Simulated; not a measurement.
# I8Zr4, r2SCAN: a self-consistent calculation at fixed positions

Program: an electronic-structure code (development build), plane waves with its own PAW datasets. The cell is a slab in vacuum. It was generated, and needn't be a real material.

## Input

Lengths are in Å, energies in eV and positions fractional. Keys for the starting density, mixing and convergence are left out.

```yaml
crystal:
  lattice:
    - [3.754412, 0.0, 0.0]
    - [-0.109367, -6.847538, 0.0]
    - [0.0, 0.0, 25.03506]
  atoms:
    - { symbol: I, position: [0.248197, 0.907258, 0.507373] }
    - { symbol: I, position: [0.67542, 0.999127, 0.041603] }
    - { symbol: I, position: [0.277246, 0.458876, 0.059909] }
    - { symbol: I, position: [0.854549, 0.429608, 0.454473] }
    - { symbol: Zr, position: [0.309081, 0.494483, 0.547573] }
    - { symbol: Zr, position: [0.799801, 0.129002, 0.570301] }
    - { symbol: Zr, position: [0.306798, 0.124103, 0.252827] }
    - { symbol: Zr, position: [0.792656, 0.751722, 0.257274] }
    - { symbol: I, position: [0.189493, 0.470946, 0.331972] }
    - { symbol: I, position: [0.76563, 0.305211, 0.201084] }
    - { symbol: I, position: [0.246379, 0.85612, 0.170994] }
    - { symbol: I, position: [0.843704, 0.997939, 0.35551] }
kpoints:
  mp_grid: { grid: [5, 3, 1], shift: [0.0, 0.5, 0.0] }
magnetization:
  spin_polarized: false
scf:
  occupations: { method: fermi_dirac, width: 0.113 }
  lower_state_search: "off"
hamiltonian:
  pseudopotentials: { kind: paw }
  xc: r2scan
basis:
  ecutwfc: 500
```

## Result

- Free energy: -77006.3356 eV per cell, -6417.1946 eV per atom (its zero depends on the PAW datasets)
- Energy extrapolated to zero smearing: -77006.1117 eV per cell
- Valence electrons: 184
- k-points at the start of the run: 8
- Spin: not polarised

Electrons near each atom are the smooth valence density's integral over a sphere (radii in Å: I 1.40, Zr 1.40). The spheres may overlap, only waves up to 11 Å⁻¹ are summed, and the values aren't ionic charges.

| Atom | Electrons |
|---|---|
| I 1 | 15.19 |
| I 2 | 14.92 |
| I 3 | 14.92 |
| I 4 | 15.11 |
| Zr 5 | 9.80 |
| Zr 6 | 9.86 |
| Zr 7 | 10.23 |
| Zr 8 | 9.89 |
| I 9 | 15.14 |
| I 10 | 15.33 |
| I 11 | 15.17 |
| I 12 | 15.11 |

Long-wave Fourier components of the smooth valence density, as the integral over the cell of the density times exp(-iG·r), in electrons:

| h k l | d, Å | Re | Im |
|---|---|---|---|
| 0 0 1 | 25.035 | -29.3 | -88.4 |
| 0 0 2 | 12.518 | 15.6 | -18.9 |
| 0 0 3 | 8.345 | -13.2 | 9.74 |
| 0 1 0 | 6.848 | 8.07 | -11.7 |
| 0 1 1 | 6.605 | 3.05 | -0.15 |
| 0 1 -1 | 6.605 | 8.28 | 7.55 |
| 0 0 4 | 6.259 | 29.4 | -30.9 |
| 0 1 2 | 6.007 | -5.59 | -9.40 |
| 0 1 -2 | 6.007 | -3.46 | 6.74 |
| 0 1 3 | 5.293 | 2.15 | 5.82 |
| 0 1 -3 | 5.293 | -3.16 | -16.3 |
| 0 0 5 | 5.007 | 2.89 | -2.59 |
| 0 1 4 | 4.620 | 1.48 | -0.61 |
| 0 1 -4 | 4.620 | 5.48 | 2.20 |

This state isn't known to be the ground state.
